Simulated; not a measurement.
# O2S2La2Cu2, r2SCAN: a self-consistent calculation at fixed positions

Program: an electronic-structure code (development build), plane waves with its own PAW datasets. The cell is strained, with displaced atoms. It was generated, and needn't be a real material.

## Input

Lengths are in Å, energies in eV and positions fractional. Keys for the starting density, mixing and convergence are left out.

```yaml
crystal:
  lattice:
    - [4.130272, 0.05149, 0.067435]
    - [0.05149, 4.083795, 0.064461]
    - [0.143728, 0.137389, 8.223086]
  atoms:
    - { symbol: O, position: [0.241301, 0.761114, 0.003257] }
    - { symbol: O, position: [0.743215, 0.267419, 0.016404] }
    - { symbol: S, position: [0.240606, 0.256905, 0.674059] }
    - { symbol: S, position: [0.753266, 0.732016, 0.328974] }
    - { symbol: La, position: [0.231704, 0.228702, 0.143688] }
    - { symbol: La, position: [0.750547, 0.738375, 0.843567] }
    - { symbol: Cu, position: [0.244161, 0.760414, 0.494804] }
    - { symbol: Cu, position: [0.732134, 0.279765, 0.49795] }
kpoints:
  mp_grid: { grid: [4, 5, 3], shift: [0.5, 0.5, 0.0] }
magnetization:
  spin_polarized: true
scf:
  occupations: { method: gaussian, width: 0.1525 }
hamiltonian:
  pseudopotentials: { kind: paw }
  xc: r2scan
basis:
  ecutwfc: 500
```

## Result

- Free energy: -28752.9777 eV per cell, -3594.1222 eV per atom (its zero depends on the PAW datasets)
- Energy extrapolated to zero smearing: -28752.9777 eV per cell
- Valence electrons: 84
- k-points at the start of the run: 30
- Spin: collinear, with every site's spin moment under 0.01 μB

Electrons near each atom are the smooth valence density's integral over a sphere (radii in Å: O 0.95, S 1.32, La 1.40, Cu 1.40). The spheres may overlap, only waves up to 11 Å⁻¹ are summed, and the values aren't ionic charges.

| Atom | Electrons |
|---|---|
| O 1 | 5.74 |
| O 2 | 5.74 |
| S 3 | 5.41 |
| S 4 | 5.42 |
| La 5 | 8.30 |
| La 6 | 8.16 |
| Cu 7 | 18.44 |
| Cu 8 | 18.51 |

Long-wave Fourier components of the smooth valence density, as the integral over the cell of the density times exp(-iG·r), in electrons:

| h k l | d, Å | Re | Im |
|---|---|---|---|
| 0 0 1 | 8.217 | -18.8 | -1.11 |
| 1 0 0 | 4.128 | -0.11 | -0.09 |
| 0 0 2 | 4.108 | 34.9 | -0.07 |
| 0 1 0 | 4.081 | -2.42 | 0.25 |
| 1 0 1 | 3.738 | -0.83 | -0.70 |
| 0 1 1 | 3.703 | -0.34 | -1.23 |
| 1 0 -1 | 3.640 | 3.77 | -0.03 |
| 0 1 -1 | 3.610 | 4.64 | 0.02 |
| 1 0 2 | 2.961 | -11.7 | -1.13 |
| 0 1 2 | 2.943 | -14.6 | -0.99 |
| 1 1 0 | 2.938 | 25.2 | -3.39 |
| 1 -1 0 | 2.868 | -24.5 | -7.36 |
| 1 0 -2 | 2.865 | 8.46 | -0.15 |
| 0 1 -2 | 2.850 | 10.4 | 0.62 |

This state isn't known to be the ground state.
